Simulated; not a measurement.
# F6CsBr, r2SCANh: a self-consistent calculation at fixed positions

Program: an electronic-structure code (development build), plane waves with its own PAW datasets. The cell matches entry 1541189 of the Crystallography Open Database, at 1.004 times its volume per atom.

## Input

Lengths are in Å, energies in eV and positions fractional. Keys for the starting density, mixing and convergence are left out.

```yaml
crystal:
  lattice:
    - [5.233627, 0.0, 0.0]
    - [-0.59255, 5.199974, 0.0]
    - [-0.59255, -0.663911, 5.15742]
  atoms:
    - { symbol: F, position: [0.0778, 0.8089, 0.7042] }
    - { symbol: F, position: [0.7042, 0.0778, 0.8089] }
    - { symbol: F, position: [0.8089, 0.7042, 0.0778] }
    - { symbol: F, position: [0.9222, 0.1911, 0.2958] }
    - { symbol: F, position: [0.2958, 0.9222, 0.1911] }
    - { symbol: F, position: [0.1911, 0.2958, 0.9222] }
    - { symbol: Cs, position: [0.5, 0.5, 0.5] }
    - { symbol: Br, position: [0.0, 0.0, 0.0] }
kpoints:
  mp_grid: { grid: [2, 2, 2], shift: [0, 0, 0] }
magnetization:
  spin_polarized: false
scf:
  occupations: { method: fermi_dirac }
hamiltonian:
  pseudopotentials: { kind: paw }
  xc: r2scanh
basis:
  ecutwfc: 500
```

## Result

The hybrid ran on the mesh above. Its free energy and density were then corrected to a 4×4×4 mesh, by adding the change that an r2SCAN run showed between the two meshes.

- Free energy: -13330.8920 eV per cell, -1666.3615 eV per atom (its zero depends on the PAW datasets)
- Valence electrons: 58
- k-points at the start of the run: 4
- Spin: not polarised

Electrons near each atom are the smooth valence density's integral over a sphere (radii in Å: F 0.96, Cs 1.40, Br 1.40). The spheres may overlap, only waves up to 11 Å⁻¹ are summed, and the values aren't ionic charges.

| Atom | Electrons |
|---|---|
| F 1 | 6.71 |
| F 2 | 6.71 |
| F 3 | 6.71 |
| F 4 | 6.71 |
| F 5 | 6.71 |
| F 6 | 6.71 |
| Cs 7 | 6.68 |
| Br 8 | 7.41 |

Long-wave Fourier components of the smooth valence density, as its integral over the cell times exp(-iG·r), in electrons:

| h k l | d, Å | Re | Im |
|---|---|---|---|
| 0 0 1 | 5.157 | 11.1 | 0.00 |
| 0 1 0 | 5.157 | 11.1 | 0.00 |
| 1 0 0 | 5.157 | 11.1 | 0.00 |
| 0 1 -1 | 3.905 | 7.63 | 0.00 |
| 1 -1 0 | 3.905 | 7.63 | 0.00 |
| 1 0 -1 | 3.905 | 7.63 | 0.00 |
| 1 1 0 | 3.434 | 6.22 | 0.00 |
| 0 1 1 | 3.434 | 6.22 | 0.00 |
| 1 0 1 | 3.434 | 6.22 | 0.00 |
| 1 -1 1 | 3.113 | 4.51 | 0.00 |
| 1 -1 -1 | 3.113 | 4.51 | 0.00 |
| 1 1 -1 | 3.113 | 4.51 | 0.00 |
| 1 1 1 | 2.658 | -26.1 | 0.00 |
| 0 0 2 | 2.579 | -6.42 | 0.00 |

This state isn't known to be the ground state.
